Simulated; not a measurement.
# Cl4SiGa2, a composed functional: a self-consistent calculation at fixed positions

Program: an electronic-structure code (development build), plane waves with its own PAW datasets. The cell is a crystal's, with a point defect. It was generated, and needn't be a real material.

## Input

Lengths are in Å, energies in eV and positions fractional. Keys for the starting density, mixing and convergence are left out.

```yaml
crystal:
  lattice:
    - [4.216982, -0.059786, -0.045516]
    - [-2.160267, 3.591685, -0.026979]
    - [-2.239597, 1.073505, 10.411799]
  atoms:
    - { symbol: Cl, position: [0.138634, 0.874523, 0.382006] }
    - { symbol: Cl, position: [0.867581, 0.103007, 0.617908] }
    - { symbol: Si, position: [0.206677, 0.78586, 0.64871] }
    - { symbol: Ga, position: [0.784874, 0.232805, 0.345711] }
    - { symbol: Cl, position: [0.289424, 0.699413, 0.879638] }
    - { symbol: Cl, position: [0.714387, 0.280027, 0.119617] }
    - { symbol: Ga, position: [0.002566, 0.001951, 0.99886] }
kpoints:
  mp_grid: { grid: [5, 5, 2], shift: [0.5, 0.5, 0.0] }
magnetization:
  spin_polarized: false
scf:
  occupations: { method: fermi_dirac }
  lower_state_search: "off"
hamiltonian:
  pseudopotentials: { kind: paw }
  xc: { exchange: r2scan, correlation: pbesol }
total_charge: -1
basis:
  ecutwfc: 500
```

## Result

- Free energy: -12571.8288 eV per cell, -1795.9755 eV per atom (its zero depends on the PAW datasets)
- Energy extrapolated to zero smearing: -12571.7922 eV per cell
- Valence electrons: 59
- k-points at the start of the run: 26
- Spin: not polarised

Electrons near each atom are the smooth valence density's integral over a sphere (radii in Å: Cl 1.28, Si 1.40, Ga 1.40). The spheres may overlap, only waves up to 11 Å⁻¹ are summed, and the values aren't ionic charges.

| Atom | Electrons |
|---|---|
| Cl 1 | 6.42 |
| Cl 2 | 6.39 |
| Si 3 | 3.17 |
| Ga 4 | 12.17 |
| Cl 5 | 6.33 |
| Cl 6 | 6.36 |
| Ga 7 | 11.80 |

Long-wave Fourier components of the smooth valence density, as its integral over the cell times exp(-iG·r), in electrons:

| h k l | d, Å | Re | Im |
|---|---|---|---|
| 0 0 1 | 10.401 | 3.15 | -7.31 |
| 0 0 2 | 5.200 | 8.15 | 8.19 |
| 1 -1 -1 | 3.651 | 15.9 | -8.48 |
| 1 -1 0 | 3.572 | -8.43 | 2.94 |
| 0 1 0 | 3.548 | 15.6 | -8.19 |
| 1 0 0 | 3.545 | 16.0 | 7.99 |
| 1 0 -1 | 3.516 | -7.60 | -3.20 |
| 0 0 3 | 3.467 | 20.4 | -1.63 |
| 0 1 1 | 3.449 | -8.08 | 3.40 |
| 1 -1 -2 | 3.330 | 12.1 | 6.71 |
| 0 1 -1 | 3.273 | 13.4 | 4.80 |
| 1 0 1 | 3.215 | 12.8 | -5.96 |
| 1 -1 1 | 3.159 | 5.58 | 6.14 |
| 1 0 -2 | 3.152 | 5.45 | -4.66 |

This state isn't known to be the ground state.
